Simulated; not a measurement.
# Au3Pd5, PBEsol: a self-consistent calculation at fixed positions

Program: an electronic-structure code (development build), plane waves with its own PAW datasets. The cell is a known structure type with other elements put in, then strained and with its atoms displaced. It was generated, and needn't be a real material.

## Input

Lengths are in Å, energies in eV and positions fractional. Keys for the starting density, mixing and convergence are left out.

```yaml
crystal:
  lattice:
    - [3.957523, 3.683463, -0.016191]
    - [4.022383, -3.753475, -0.04156]
    - [0.02839, -0.013462, -3.850224]
  atoms:
    - { symbol: Au, position: [0.248565, 0.230997, 0.481927] }
    - { symbol: Au, position: [0.764059, 0.77662, 0.48655] }
    - { symbol: Pd, position: [0.487447, 0.007612, 0.991079] }
    - { symbol: Pd, position: [0.004122, 0.514178, 0.984156] }
    - { symbol: Pd, position: [0.49338, 0.49068, 0.005563] }
    - { symbol: Au, position: [0.986244, 0.011957, 0.983054] }
    - { symbol: Pd, position: [0.226223, 0.795386, 0.504198] }
    - { symbol: Pd, position: [0.749055, 0.230793, 0.459518] }
kpoints:
  mp_grid: { grid: [4, 4, 5], shift: [0.5, 0.0, 0.5] }
magnetization:
  spin_polarized: false
scf:
  occupations: { method: fermi_dirac }
  lower_state_search: "off"
hamiltonian:
  pseudopotentials: { kind: paw }
  xc: pbesol
basis:
  ecutwfc: 420
```

## Result

- Free energy: -73552.7931 eV per cell, -9194.0991 eV per atom (its zero depends on the PAW datasets)
- Energy extrapolated to zero smearing: -73552.6655 eV per cell
- Valence electrons: 147
- k-points at the start of the run: 40
- Spin: not polarised

Electrons near each atom are the smooth valence density's integral over a sphere (radii in Å: Au 1.40, Pd 1.40). The spheres may overlap, only waves up to 11 Å⁻¹ are summed, and the values aren't ionic charges.

| Atom | Electrons |
|---|---|
| Au 1 | 18.25 |
| Au 2 | 18.21 |
| Pd 3 | 17.64 |
| Pd 4 | 17.46 |
| Pd 5 | 17.36 |
| Au 6 | 18.34 |
| Pd 7 | 17.71 |
| Pd 8 | 17.65 |

Long-wave Fourier components of the smooth valence density, as its integral over the cell times exp(-iG·r), in electrons:

| h k l | d, Å | Re | Im |
|---|---|---|---|
| 0 1 0 | 5.487 | 11.5 | -2.12 |
| 1 0 0 | 5.393 | 4.36 | -0.77 |
| 1 1 0 | 3.989 | 0.01 | 4.37 |
| 0 0 1 | 3.850 | 0.10 | -2.71 |
| 1 -1 0 | 3.718 | 1.97 | -5.11 |
| 0 1 1 | 3.174 | -11.9 | -0.48 |
| 1 0 1 | 3.141 | 0.04 | 1.74 |
| 0 1 -1 | 3.130 | -4.48 | -1.63 |
| 1 0 -1 | 3.126 | -5.84 | -2.65 |
| 1 1 1 | 2.791 | 0.31 | -0.34 |
| 1 1 -1 | 2.750 | -0.50 | 2.13 |
| 0 2 0 | 2.744 | 2.56 | 0.94 |
| 2 0 0 | 2.696 | 0.35 | 2.23 |
| 1 -1 -1 | 2.683 | -1.49 | 3.68 |

This state isn't known to be the ground state.
